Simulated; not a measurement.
# Hg2Cl2, PBE with spin-orbit coupling: a self-consistent calculation at fixed positions

Program: an electronic-structure code (development build), plane waves with its own PAW datasets. The cell is strained, with displaced atoms. It was generated, and needn't be a real material.

## Input

Lengths are in Å, energies in eV and positions fractional. Keys for the starting density, mixing and convergence are left out.

```yaml
crystal:
  lattice:
    - [-0.003607, 4.473943, 0.025958]
    - [4.541644, -0.003607, 0.045668]
    - [2.213389, 2.203548, -5.462545]
  atoms:
    - { symbol: Hg, position: [0.085967, 0.102155, 0.778933] }
    - { symbol: Hg, position: [0.879627, 0.91221, 0.202393] }
    - { symbol: Cl, position: [0.343192, 0.383174, 0.283403] }
    - { symbol: Cl, position: [0.642113, 0.628143, 0.705023] }
kpoints:
  mp_grid: { grid: [4, 4, 4], shift: [0.5, 0.5, 0.0] }
magnetization:
  noncollinear: true
  spin_orbit: true
scf:
  occupations: { method: fermi_dirac }
hamiltonian:
  pseudopotentials: { kind: paw_fr }
  xc: pbe
basis:
  ecutwfc: 420
```

## Result

- Free energy: -29868.4028 eV per cell, -7467.1007 eV per atom (its zero depends on the PAW datasets)
- Energy extrapolated to zero smearing: -29868.4028 eV per cell
- Valence electrons: 54
- k-points at the start of the run: 32
- Spin: spinor wavefunctions, with every site's spin moment under 0.01 μB

Electrons near each atom are the smooth valence density's integral over a sphere (radii in Å: Hg 1.40, Cl 1.28). The spheres may overlap, only waves up to 11 Å⁻¹ are summed, and the values aren't ionic charges.

| Atom | Electrons |
|---|---|
| Hg 1 | 18.60 |
| Hg 2 | 18.59 |
| Cl 3 | 6.11 |
| Cl 4 | 6.11 |

Long-wave Fourier components of the smooth valence density, as the integral over the cell of the density times exp(-iG·r), in electrons:

| h k l | d, Å | Re | Im |
|---|---|---|---|
| 0 0 1 | 5.497 | 5.40 | 0.38 |
| 0 1 0 | 4.227 | 18.4 | -0.90 |
| 0 1 1 | 4.168 | 17.9 | 0.30 |
| 1 0 0 | 4.161 | 18.6 | 2.37 |
| 1 0 1 | 4.127 | 17.2 | 3.42 |
| 1 -1 0 | 3.190 | 33.3 | 4.59 |
| 1 1 1 | 3.184 | 33.4 | 3.51 |
| 0 1 -1 | 2.881 | -2.52 | 0.45 |
| 1 0 -1 | 2.851 | -3.23 | -0.40 |
| 0 1 2 | 2.824 | -4.86 | -0.57 |
| 1 0 2 | 2.819 | -3.93 | -1.54 |
| 1 1 0 | 2.782 | 6.70 | 0.47 |
| 1 -1 1 | 2.766 | 6.16 | 1.38 |
| 1 -1 -1 | 2.752 | 1.98 | 0.31 |

This state isn't known to be the ground state.
